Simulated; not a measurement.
# NaLi9, PBE0: a self-consistent calculation at fixed positions

Program: an electronic-structure code (development build), plane waves with its own PAW datasets. The cell is a known structure type with other elements put in, then strained and with its atoms displaced. It was generated, and needn't be a real material.

## Input

Lengths are in Å, energies in eV and positions fractional. Keys for the starting density, mixing and convergence are left out.

```yaml
crystal:
  lattice:
    - [4.115485, -0.065508, -0.163462]
    - [-2.114474, 3.792472, -0.027419]
    - [-2.443604, 1.00306, 9.160955]
  atoms:
    - { symbol: Na, position: [0.526443, 0.541272, 0.493585] }
    - { symbol: Li, position: [0.599263, 0.376384, 0.765704] }
    - { symbol: Li, position: [0.948014, 0.047294, 0.808747] }
    - { symbol: Li, position: [0.720009, 0.195215, 0.2992] }
    - { symbol: Li, position: [0.621091, 0.28074, 0.02897] }
    - { symbol: Li, position: [0.854275, 0.162, 0.555373] }
    - { symbol: Li, position: [0.243042, 0.787881, 0.65472] }
    - { symbol: Li, position: [0.043745, 0.917196, 0.171839] }
    - { symbol: Li, position: [0.359638, 0.678364, 0.948425] }
    - { symbol: Li, position: [0.150734, 0.821875, 0.414002] }
kpoints:
  mp_grid: { grid: [4, 4, 1], shift: [0, 0, 0] }
magnetization:
  spin_polarized: false
scf:
  occupations: { method: fermi_dirac }
hamiltonian:
  pseudopotentials: { kind: paw }
  xc: pbe0
basis:
  ecutwfc: 420
```

## Result

The hybrid ran on the mesh above. Its free energy and density were then corrected to a 5×5×2 mesh, by adding the change that a PBE run showed between the two meshes.

- Free energy: -3324.7110 eV per cell, -332.4711 eV per atom (its zero depends on the PAW datasets)
- Valence electrons: 36
- k-points at the start of the run: 10
- Spin: not polarised

Electrons near each atom are the smooth valence density's integral over a sphere (radii in Å: Na 1.40, Li 1.40). The spheres may overlap, only waves up to 11 Å⁻¹ are summed, and the values aren't ionic charges.

| Atom | Electrons |
|---|---|
| Na 1 | 8.64 |
| Li 2 | 2.85 |
| Li 3 | 2.82 |
| Li 4 | 2.76 |
| Li 5 | 2.69 |
| Li 6 | 2.98 |
| Li 7 | 2.94 |
| Li 8 | 2.64 |
| Li 9 | 2.69 |
| Li 10 | 2.93 |

Long-wave Fourier components of the smooth valence density, as its integral over the cell times exp(-iG·r), in electrons:

| h k l | d, Å | Re | Im |
|---|---|---|---|
| 0 0 1 | 9.081 | -8.05 | 2.17 |
| 0 0 2 | 4.541 | 6.47 | 1.03 |
| 0 1 0 | 3.749 | -2.77 | 0.83 |
| 1 -1 -1 | 3.642 | -2.37 | -1.85 |
| 0 1 1 | 3.562 | 4.85 | -3.71 |
| 1 0 -1 | 3.521 | 3.01 | 0.33 |
| 1 -1 0 | 3.493 | 2.91 | -1.47 |
| 1 0 0 | 3.475 | -5.38 | 2.11 |
| 0 1 -1 | 3.377 | 4.63 | -0.94 |
| 1 -1 -2 | 3.278 | 5.44 | 2.11 |
| 1 0 -2 | 3.119 | -7.53 | 1.02 |
| 0 0 3 | 3.027 | -5.58 | -1.34 |
| 1 0 1 | 3.026 | 4.21 | -1.74 |
| 0 1 2 | 3.005 | -7.85 | 1.56 |

This state isn't known to be the ground state.
